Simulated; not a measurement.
# GeSnY2Au2, r2SCAN: a self-consistent calculation at fixed positions

Program: an electronic-structure code (development build), plane waves with its own PAW datasets. The cell is a crystal's, with a point defect. It was generated, and needn't be a real material.

## Input

Lengths are in Å, energies in eV and positions fractional. Keys for the starting density, mixing and convergence are left out.

```yaml
crystal:
  lattice:
    - [2.2291, 4.064631, 0.081971]
    - [-2.21785, 4.058135, 0.092685]
    - [-0.017039, 0.160379, 7.068455]
  atoms:
    - { symbol: Ge, position: [0.683351, 0.652073, 0.442128] }
    - { symbol: Sn, position: [0.288449, 0.383474, 0.968088] }
    - { symbol: "Y", position: [0.009225, 0.017382, 0.242405] }
    - { symbol: "Y", position: [0.024541, 0.006588, 0.725752] }
    - { symbol: Au, position: [0.636729, 0.642581, 0.086664] }
    - { symbol: Au, position: [0.397005, 0.288869, 0.587848] }
kpoints:
  mp_grid: { grid: [5, 5, 3], shift: [0.0, 0.0, 0.5] }
magnetization:
  spin_polarized: false
scf:
  occupations: { method: fermi_dirac, width: 0.0227 }
  lower_state_search: "off"
hamiltonian:
  pseudopotentials: { kind: paw }
  xc: r2scan
basis:
  ecutwfc: 500
```

## Result

- Free energy: -44392.0641 eV per cell, -7398.6773 eV per atom (its zero depends on the PAW datasets)
- Energy extrapolated to zero smearing: -44392.0633 eV per cell
- Valence electrons: 88
- k-points at the start of the run: 38
- Spin: not polarised

Electrons near each atom are the smooth valence density's integral over a sphere (radii in Å: Ge 1.40, Sn 1.40, Y 1.40, Au 1.40). The spheres may overlap, only waves up to 11 Å⁻¹ are summed, and the values aren't ionic charges.

| Atom | Electrons |
|---|---|
| Ge 1 | 13.08 |
| Sn 2 | 12.53 |
| Y 3 | 9.03 |
| Y 4 | 8.97 |
| Au 5 | 18.20 |
| Au 6 | 18.06 |

Long-wave Fourier components of the smooth valence density, as its integral over the cell times exp(-iG·r), in electrons:

| h k l | d, Å | Re | Im |
|---|---|---|---|
| 0 0 1 | 7.063 | -0.77 | -2.10 |
| 1 1 0 | 4.058 | -5.10 | -4.15 |
| 1 0 0 | 3.905 | -14.0 | 1.20 |
| 0 1 0 | 3.895 | -12.5 | -1.33 |
| 1 1 1 | 3.588 | -15.7 | -5.61 |
| 0 0 2 | 3.532 | 16.5 | -15.6 |
| 1 1 -1 | 3.454 | 20.2 | -4.27 |
| 0 1 1 | 3.448 | 9.86 | 8.96 |
| 1 0 1 | 3.442 | 17.8 | -2.45 |
| 1 0 -1 | 3.393 | -12.1 | -2.23 |
| 0 1 -1 | 3.375 | -21.4 | 2.20 |
| 1 1 2 | 2.724 | -16.7 | 0.48 |
| 0 1 2 | 2.650 | -26.6 | 1.48 |
| 1 0 2 | 2.642 | -21.3 | 9.87 |

This state isn't known to be the ground state.
